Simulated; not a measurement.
# ScK, BLYP: a self-consistent calculation at fixed positions

Program: an electronic-structure code (development build), plane waves with its own PAW datasets. The cell is a known structure type with other elements put in, at an estimated volume, with no exact symmetry. It was generated, and needn't be a real material.

## Input

Lengths are in Å, energies in eV and positions fractional. Keys for the starting density, mixing and convergence are left out.

```yaml
crystal:
  lattice:
    - [-0.04618461, 3.05126269, 3.07900318]
    - [3.06266251, -0.06326626, 3.09608483]
    - [2.961762, 2.96744383, 0.03763425]
  atoms:
    - { symbol: Sc, position: [0.993331, 0.001102, 0.026519] }
    - { symbol: K, position: [0.49026, 0.496338, 0.512018] }
kpoints:
  mp_grid: { grid: [5, 5, 5], shift: [0.0, 0.5, 0.5] }
magnetization:
  spin_polarized: false
scf:
  occupations: { method: fermi_dirac }
  lower_state_search: "off"
hamiltonian:
  pseudopotentials: { kind: paw }
  xc: blyp
basis:
  ecutwfc: 420
```

## Result

- Free energy: -3682.2821 eV per cell, -1841.1411 eV per atom (its zero depends on the PAW datasets)
- Energy extrapolated to zero smearing: -3682.2578 eV per cell
- Valence electrons: 20
- k-points at the start of the run: 63
- Spin: not polarised

Electrons near each atom are the smooth valence density's integral over a sphere (radii in Å: Sc 1.40, K 1.40). The spheres may overlap, only waves up to 11 Å⁻¹ are summed, and the values aren't ionic charges.

| Atom | Electrons |
|---|---|
| Sc 1 | 9.44 |
| K 2 | 8.04 |

Long-wave Fourier components of the smooth valence density, as its integral over the cell times exp(-iG·r), in electrons:

| h k l | d, Å | Re | Im |
|---|---|---|---|
| 0 1 0 | 3.589 | 1.44 | -0.18 |
| 1 0 0 | 3.563 | 1.43 | -0.05 |
| 1 1 1 | 3.490 | 1.34 | -0.97 |
| 0 0 1 | 3.433 | 1.29 | -0.73 |
| 1 1 0 | 3.068 | 11.4 | 0.64 |
| 1 0 1 | 3.038 | 11.2 | -0.86 |
| 0 1 1 | 3.032 | 11.1 | -1.35 |
| 1 -1 0 | 2.200 | 8.25 | 0.36 |
| 1 2 1 | 2.177 | 8.09 | -0.53 |
| 2 1 1 | 2.167 | 8.07 | -0.17 |
| 0 1 -1 | 2.151 | 7.94 | 1.07 |
| 1 0 -1 | 2.137 | 7.82 | 1.41 |
| 1 1 2 | 2.096 | 7.52 | -1.53 |
| 0 2 1 | 1.864 | 1.10 | -0.60 |

This state isn't known to be the ground state.
